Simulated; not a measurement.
# Eu4Si4Sn4, PBE: a self-consistent calculation at fixed positions

Program: an electronic-structure code (development build), plane waves with its own PAW datasets. The cell is a known structure type with other elements put in, then strained and with its atoms displaced. It was generated, and needn't be a real material.

## Input

Lengths are in Å, energies in eV and positions fractional. Keys for the starting density, mixing and convergence are left out.

```yaml
crystal:
  lattice:
    - [4.62853, -0.035404, 0.023846]
    - [-2.344926, 3.883962, 0.007202]
    - [0.095225, 0.088189, 17.989413]
  atoms:
    - { symbol: Eu, position: [0.96729, 0.971222, 0.028904] }
    - { symbol: Eu, position: [0.957181, 0.972511, 0.496136] }
    - { symbol: Eu, position: [0.035338, 0.010055, 0.234632] }
    - { symbol: Eu, position: [0.973874, 0.041011, 0.739981] }
    - { symbol: Si, position: [0.660656, 0.304806, 0.165692] }
    - { symbol: Si, position: [0.298493, 0.584147, 0.655518] }
    - { symbol: Si, position: [0.68821, 0.411211, 0.325742] }
    - { symbol: Si, position: [0.357398, 0.727586, 0.841765] }
    - { symbol: Sn, position: [0.356872, 0.659609, 0.124694] }
    - { symbol: Sn, position: [0.582805, 0.250978, 0.625236] }
    - { symbol: Sn, position: [0.325433, 0.705175, 0.378835] }
    - { symbol: Sn, position: [0.739366, 0.303328, 0.885038] }
kpoints:
  mp_grid: { grid: [5, 5, 1], shift: [0.0, 0.0, 0.5] }
magnetization:
  spin_polarized: false
scf:
  occupations: { method: gaussian, width: 0.1759 }
  lower_state_search: "off"
hamiltonian:
  pseudopotentials: { kind: paw }
  xc: pbe
basis:
  ecutwfc: 420
```

## Result

- Free energy: -61680.7934 eV per cell, -5140.0661 eV per atom (its zero depends on the PAW datasets)
- Energy extrapolated to zero smearing: -61679.9080 eV per cell
- Valence electrons: 140
- k-points at the start of the run: 13
- Spin: not polarised

Electrons near each atom are the smooth valence density's integral over a sphere (radii in Å: Eu 1.40, Si 1.40, Sn 1.40). The spheres may overlap, only waves up to 11 Å⁻¹ are summed, and the values aren't ionic charges.

| Atom | Electrons |
|---|---|
| Eu 1 | 14.73 |
| Eu 2 | 14.67 |
| Eu 3 | 14.90 |
| Eu 4 | 14.86 |
| Si 5 | 3.33 |
| Si 6 | 3.34 |
| Si 7 | 3.15 |
| Si 8 | 3.24 |
| Sn 9 | 12.45 |
| Sn 10 | 12.39 |
| Sn 11 | 12.27 |
| Sn 12 | 12.36 |

Long-wave Fourier components of the smooth valence density, as its integral over the cell times exp(-iG·r), in electrons:

| h k l | d, Å | Re | Im |
|---|---|---|---|
| 0 0 1 | 17.988 | 0.82 | -4.06 |
| 0 0 2 | 8.994 | -4.90 | -10.2 |
| 0 0 3 | 5.996 | -2.34 | -6.58 |
| 0 0 4 | 4.497 | -1.26 | 4.19 |
| 1 -1 0 | 3.999 | 18.2 | 8.08 |
| 1 0 0 | 3.944 | 22.3 | 3.13 |
| 1 -1 1 | 3.907 | 6.59 | -2.22 |
| 1 -1 -1 | 3.900 | -8.68 | 9.11 |
| 0 1 0 | 3.866 | 30.4 | -0.99 |
| 1 0 1 | 3.864 | -15.5 | 2.65 |
| 1 0 -1 | 3.841 | 24.1 | 5.12 |
| 0 1 1 | 3.787 | 20.6 | 0.34 |
| 0 1 -1 | 3.772 | -26.1 | -1.76 |
| 1 -1 2 | 3.659 | -0.89 | -15.9 |

This state isn't known to be the ground state.
